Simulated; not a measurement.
# F12Sb2BaSe, r2SCAN: a self-consistent calculation at fixed positions

Program: an electronic-structure code (development build), plane waves with its own PAW datasets. The cell is a crystal's, with a point defect. It was generated, and needn't be a real material.

## Input

Lengths are in Å, energies in eV and positions fractional. Keys for the starting density, mixing and convergence are left out.

```yaml
crystal:
  lattice:
    - [5.021063, -0.035779, 0.014979]
    - [-2.360328, 4.795126, -0.062438]
    - [-1.530259, -3.464431, 7.995966]
  atoms:
    - { symbol: F, position: [0.293463, 0.861373, 0.513763] }
    - { symbol: Sb, position: [0.89859, 0.619091, 0.39252] }
    - { symbol: Sb, position: [0.586865, 0.271958, 0.898122] }
    - { symbol: F, position: [0.186514, 0.015471, 0.773542] }
    - { symbol: F, position: [0.798739, 0.846409, 0.514081] }
    - { symbol: F, position: [0.483648, 0.502759, 0.028338] }
    - { symbol: F, position: [0.627049, 0.47341, 0.770376] }
    - { symbol: F, position: [0.685942, 0.030889, 0.767757] }
    - { symbol: F, position: [0.999797, 0.382209, 0.268604] }
    - { symbol: F, position: [0.490987, 0.361066, 0.264406] }
    - { symbol: F, position: [0.517662, 0.038534, 0.021352] }
    - { symbol: F, position: [0.945346, 0.834029, 0.267927] }
    - { symbol: F, position: [0.969932, 0.510477, 0.022004] }
    - { symbol: Ba, position: [0.002161, 0.992236, 0.997525] }
    - { symbol: F, position: [0.83883, 0.387648, 0.517229] }
    - { symbol: Se, position: [0.395352, 0.334195, 0.511002] }
kpoints:
  mp_grid: { grid: [4, 4, 3], shift: [0.0, 0.5, 0.0] }
magnetization:
  spin_polarized: false
scf:
  occupations: { method: fermi_dirac, width: 0.0431 }
  lower_state_search: "off"
hamiltonian:
  pseudopotentials: { kind: paw }
  xc: r2scan
basis:
  ecutwfc: 500
```

## Result

- Free energy: -34148.9436 eV per cell, -2134.3090 eV per atom (its zero depends on the PAW datasets)
- Energy extrapolated to zero smearing: -34148.9203 eV per cell
- Valence electrons: 140
- k-points at the start of the run: 24
- Spin: not polarised

Electrons near each atom are the smooth valence density's integral over a sphere (radii in Å: F 0.96, Sb 1.40, Ba 1.40, Se 1.40). The spheres may overlap, only waves up to 11 Å⁻¹ are summed, and the values aren't ionic charges.

| Atom | Electrons |
|---|---|
| F 1 | 6.94 |
| Sb 2 | 16.52 |
| Sb 3 | 16.63 |
| F 4 | 6.94 |
| F 5 | 6.95 |
| F 6 | 6.92 |
| F 7 | 6.95 |
| F 8 | 6.89 |
| F 9 | 6.93 |
| F 10 | 6.92 |
| F 11 | 6.89 |
| F 12 | 6.91 |
| F 13 | 6.99 |
| Ba 14 | 7.56 |
| F 15 | 6.84 |
| Se 16 | 15.10 |

Long-wave Fourier components of the smooth valence density, as its integral over the cell times exp(-iG·r), in electrons:

| h k l | d, Å | Re | Im |
|---|---|---|---|
| 0 0 1 | 7.960 | -6.47 | -0.47 |
| 0 1 -1 | 4.724 | -0.77 | -27.2 |
| 1 0 -1 | 4.405 | -7.41 | 24.2 |
| 1 -1 0 | 4.394 | 7.45 | -40.1 |
| 0 1 0 | 4.361 | -13.2 | -15.9 |
| 1 0 0 | 4.214 | -6.55 | 16.5 |
| 0 0 2 | 3.980 | 22.9 | 18.3 |
| 1 -1 1 | 3.936 | -8.13 | 3.18 |
| 0 1 -2 | 3.818 | -10.3 | 4.16 |
| 1 -1 -1 | 3.764 | -9.16 | 6.71 |
| 1 0 -2 | 3.573 | 2.09 | -7.50 |
| 0 1 1 | 3.298 | 15.9 | 6.30 |
| 1 0 1 | 3.285 | -10.8 | -14.7 |
| 1 -1 2 | 3.030 | 13.1 | -6.48 |

This state isn't known to be the ground state.
